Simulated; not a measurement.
# Ni2C2O6, a composed functional: a self-consistent calculation at fixed positions

Program: an electronic-structure code (development build), plane waves with its own PAW datasets. The cell is strained, with displaced atoms. It was generated, and needn't be a real material.

## Input

Lengths are in Å, energies in eV and positions fractional. Keys for the starting density, mixing and convergence are left out.

```yaml
crystal:
  lattice:
    - [4.696494, -0.024621, 0.056321]
    - [-2.36957, 3.999806, 0.043776]
    - [-2.29537, 1.429941, 4.942216]
  atoms:
    - { symbol: Ni, position: [0.986371, 0.971701, 0.988609] }
    - { symbol: Ni, position: [0.522599, 0.528031, 0.494858] }
    - { symbol: C, position: [0.232066, 0.764197, 0.765309] }
    - { symbol: C, position: [0.721199, 0.240582, 0.25186] }
    - { symbol: O, position: [0.962319, 0.437911, 0.747009] }
    - { symbol: O, position: [0.531849, 0.753999, 0.754724] }
    - { symbol: O, position: [0.248058, 0.063719, 0.714167] }
    - { symbol: O, position: [0.05107, 0.546202, 0.267694] }
    - { symbol: O, position: [0.485364, 0.193904, 0.325759] }
    - { symbol: O, position: [0.761717, 0.985649, 0.249141] }
kpoints:
  mp_grid: { grid: [3, 3, 2], shift: [0, 0, 0] }
magnetization:
  spin_polarized: false
scf:
  occupations: { method: fermi_dirac, width: 0.1478 }
hamiltonian:
  pseudopotentials: { kind: paw }
  xc: { preset: r2scan0, exx: 0.365 }
basis:
  ecutwfc: 500
```

## Result

The hybrid ran on the mesh above. Its free energy and density were then corrected to a 5×5×4 mesh, by adding the change that an r2SCAN run showed between the two meshes.

- Free energy: -15587.0994 eV per cell, -1558.7099 eV per atom (its zero depends on the PAW datasets)
- Valence electrons: 80
- k-points at the start of the run: 10
- Spin: not polarised

Electrons near each atom are the smooth valence density's integral over a sphere (radii in Å: Ni 1.38, C 1.06, O 0.95). The spheres may overlap, only waves up to 11 Å⁻¹ are summed, and the values aren't ionic charges.

| Atom | Electrons |
|---|---|
| Ni 1 | 17.44 |
| Ni 2 | 17.57 |
| C 3 | 5.06 |
| C 4 | 5.58 |
| O 5 | 5.85 |
| O 6 | 5.84 |
| O 7 | 6.04 |
| O 8 | 5.81 |
| O 9 | 6.08 |
| O 10 | 6.01 |

Long-wave Fourier components of the smooth valence density, as the integral over the cell of the density times exp(-iG·r), in electrons:

| h k l | d, Å | Re | Im |
|---|---|---|---|
| 0 0 1 | 4.943 | -4.01 | 1.07 |
| 1 0 0 | 3.924 | 0.08 | 3.54 |
| 1 -1 -1 | 3.918 | 0.79 | -2.36 |
| 0 1 0 | 3.814 | 2.31 | 3.58 |
| 1 -1 0 | 3.569 | 16.8 | -0.15 |
| 0 1 1 | 3.564 | 19.1 | 2.63 |
| 1 0 -1 | 3.481 | 19.9 | -0.99 |
| 1 0 1 | 2.782 | 35.2 | 1.66 |
| 1 -1 -2 | 2.736 | 33.0 | -3.37 |
| 0 1 -1 | 2.667 | 30.5 | 2.45 |
| 0 0 2 | 2.471 | 0.13 | 5.27 |
| 0 1 2 | 2.421 | 0.04 | 3.73 |
| 1 -1 1 | 2.399 | 0.44 | 3.95 |
| 2 -1 -1 | 2.348 | 16.1 | -1.38 |

This state isn't known to be the ground state. Spin polarisation was switched off, and a magnetic state may lie much lower.
